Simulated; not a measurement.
# SmSi2Ru2, PBE: a self-consistent calculation at fixed positions

Program: an electronic-structure code (development build), plane waves with its own PAW datasets. The cell matches entry 1538169 of the Crystallography Open Database, at 1.020 times its volume per atom.

## Input

Lengths are in Å, energies in eV and positions fractional. Keys for the starting density, mixing and convergence are left out.

```yaml
crystal:
  lattice:
    - [0.0, 4.197922, 0.0]
    - [4.197922, 0.0, 0.0]
    - [2.098961, 2.098961, -4.861226]
  atoms:
    - { symbol: Sm, position: [0.0, 0.0, 0.0] }
    - { symbol: Si, position: [0.375, 0.375, 0.25] }
    - { symbol: Si, position: [0.625, 0.625, 0.75] }
    - { symbol: Ru, position: [0.75, 0.25, 0.5] }
    - { symbol: Ru, position: [0.25, 0.75, 0.5] }
kpoints:
  mp_grid: { grid: [5, 5, 4], shift: [0.0, 0.0, 0.0] }
magnetization:
  spin_polarized: false
scf:
  occupations: { method: fermi_dirac }
  lower_state_search: "off"
hamiltonian:
  pseudopotentials: { kind: paw }
  xc: pbe
basis:
  ecutwfc: 420
```

## Result

- Free energy: -21273.2647 eV per cell, -4254.6529 eV per atom (its zero depends on the PAW datasets)
- Energy extrapolated to zero smearing: -21272.8829 eV per cell
- Valence electrons: 56
- k-points at the start of the run: 33
- Spin: not polarised

Electrons near each atom are the smooth valence density's integral over a sphere (radii in Å: Sm 1.40, Si 1.40, Ru 1.40). The spheres may overlap, only waves up to 11 Å⁻¹ are summed, and the values aren't ionic charges.

| Atom | Electrons |
|---|---|
| Sm 1 | 13.68 |
| Si 2 | 3.86 |
| Si 3 | 3.86 |
| Ru 4 | 15.35 |
| Ru 5 | 15.35 |

Long-wave Fourier components of the smooth valence density, as its integral over the cell times exp(-iG·r), in electrons:

| h k l | d, Å | Re | Im |
|---|---|---|---|
| 0 0 1 | 4.861 | -14.0 | 0.00 |
| 0 1 0 | 3.854 | 8.02 | 0.00 |
| 0 1 1 | 3.854 | 8.02 | 0.00 |
| 1 0 0 | 3.854 | 8.02 | 0.00 |
| 1 0 1 | 3.854 | 8.02 | 0.00 |
| 1 1 1 | 2.968 | -8.51 | 0.00 |
| 1 -1 0 | 2.968 | -8.51 | 0.00 |
| 0 1 2 | 2.565 | 8.16 | 0.00 |
| 0 1 -1 | 2.565 | 8.17 | 0.00 |
| 1 0 2 | 2.565 | 8.16 | 0.00 |
| 1 0 -1 | 2.565 | 8.17 | 0.00 |
| 1 1 0 | 2.533 | 23.3 | 0.00 |
| 1 1 2 | 2.533 | 23.3 | 0.00 |
| 1 -1 1 | 2.533 | 23.3 | 0.00 |

This state isn't known to be the ground state.
